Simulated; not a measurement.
# Pd3Cm, r2SCAN +U: a self-consistent calculation at fixed positions

Program: an electronic-structure code (development build), plane waves with its own PAW datasets. The cell is strained, with displaced atoms. It was generated, and needn't be a real material.

## Input

Lengths are in Å, energies in eV and positions fractional. Keys for the starting density, mixing and convergence are left out.

```yaml
crystal:
  lattice:
    - [4.140732, 0.085394, -0.027397]
    - [0.085394, 4.118483, 0.037815]
    - [-0.027397, 0.037815, 3.956637]
  atoms:
    - { symbol: Pd, position: [0.959568, 0.486533, 0.515779], spin: 0.7 }
    - { symbol: Pd, position: [0.463235, 0.0315, 0.557111], spin: -0.7 }
    - { symbol: Pd, position: [0.475827, 0.491333, 0.92054], spin: 0.7 }
    - { symbol: Cm, position: [0.013419, 0.978485, 0.02403], spin: -4.9 }
  symmetry: { detect: false, time_reversal: true }
kpoints:
  mp_grid: { grid: [4, 5, 5], shift: [0.0, 0.0, 0.5] }
magnetization:
  spin_polarized: true
scf:
  occupations: { method: fermi_dirac, width: 0.0643 }
hamiltonian:
  pseudopotentials: { kind: paw }
  xc: r2scan
  hubbard:
    projectors: all-electron-ortho-atomic
    sites: [{ species: Cm, l: f, u: 4.23, j: 0.71 }]
basis:
  ecutwfc: 500
```

## Result

- Free energy: -37158.5685 eV per cell, -9289.6421 eV per atom (its zero depends on the PAW datasets)
- Energy extrapolated to zero smearing: -37158.5627 eV per cell
- Valence electrons: 72
- k-points at the start of the run: 51
- Spin: collinear
- Total spin moment of the cell: about -1.0 μB

Electrons near each atom are the smooth valence density's integral over a sphere (radii in Å: Pd 1.40, Cm 1.40). The spheres may overlap, only waves up to 11 Å⁻¹ are summed, and the values aren't ionic charges. The spin moments are the program's own, from other spheres that don't overlap.

| Atom | Electrons | Spin moment, μB |
|---|---|---|
| Pd 1 | 17.52 | 0.00 |
| Pd 2 | 17.63 | 0.00 |
| Pd 3 | 17.62 | 0.00 |
| Cm 4 | 15.59 | -0.97 |

Eigenvalues of the Hubbard occupation matrices (spin up; spin down):

- Cm 4 5f: 0.01 0.01 0.02 0.02 1.00 1.00 1.00; 0.01 0.02 0.02 1.00 1.00 1.00 1.00

Long-wave Fourier components of the smooth valence density, as its integral over the cell times exp(-iG·r), in electrons:

| h k l | d, Å | Re | Im |
|---|---|---|---|
| 1 0 0 | 4.138 | -1.73 | -2.91 |
| 0 1 0 | 4.115 | -2.12 | -3.07 |
| 0 0 1 | 3.956 | -2.72 | 11.1 |
| 1 1 0 | 2.980 | -1.74 | -1.41 |
| 1 0 -1 | 2.880 | -2.74 | 6.83 |
| 0 1 1 | 2.880 | 1.22 | -0.25 |
| 1 -1 0 | 2.859 | -1.26 | -7.44 |
| 1 0 1 | 2.839 | -0.08 | -12.0 |
| 0 1 -1 | 2.825 | -1.49 | 7.52 |
| 1 1 1 | 2.385 | 32.3 | 4.57 |
| 1 1 -1 | 2.376 | 33.0 | 6.30 |
| 1 -1 -1 | 2.343 | 30.7 | 4.90 |
| 1 -1 1 | 2.292 | 31.5 | 3.79 |
| 2 0 0 | 2.069 | 26.9 | 8.67 |

This state isn't known to be the ground state. An open f shell has many self-consistent states, and a run often ends in a higher one.
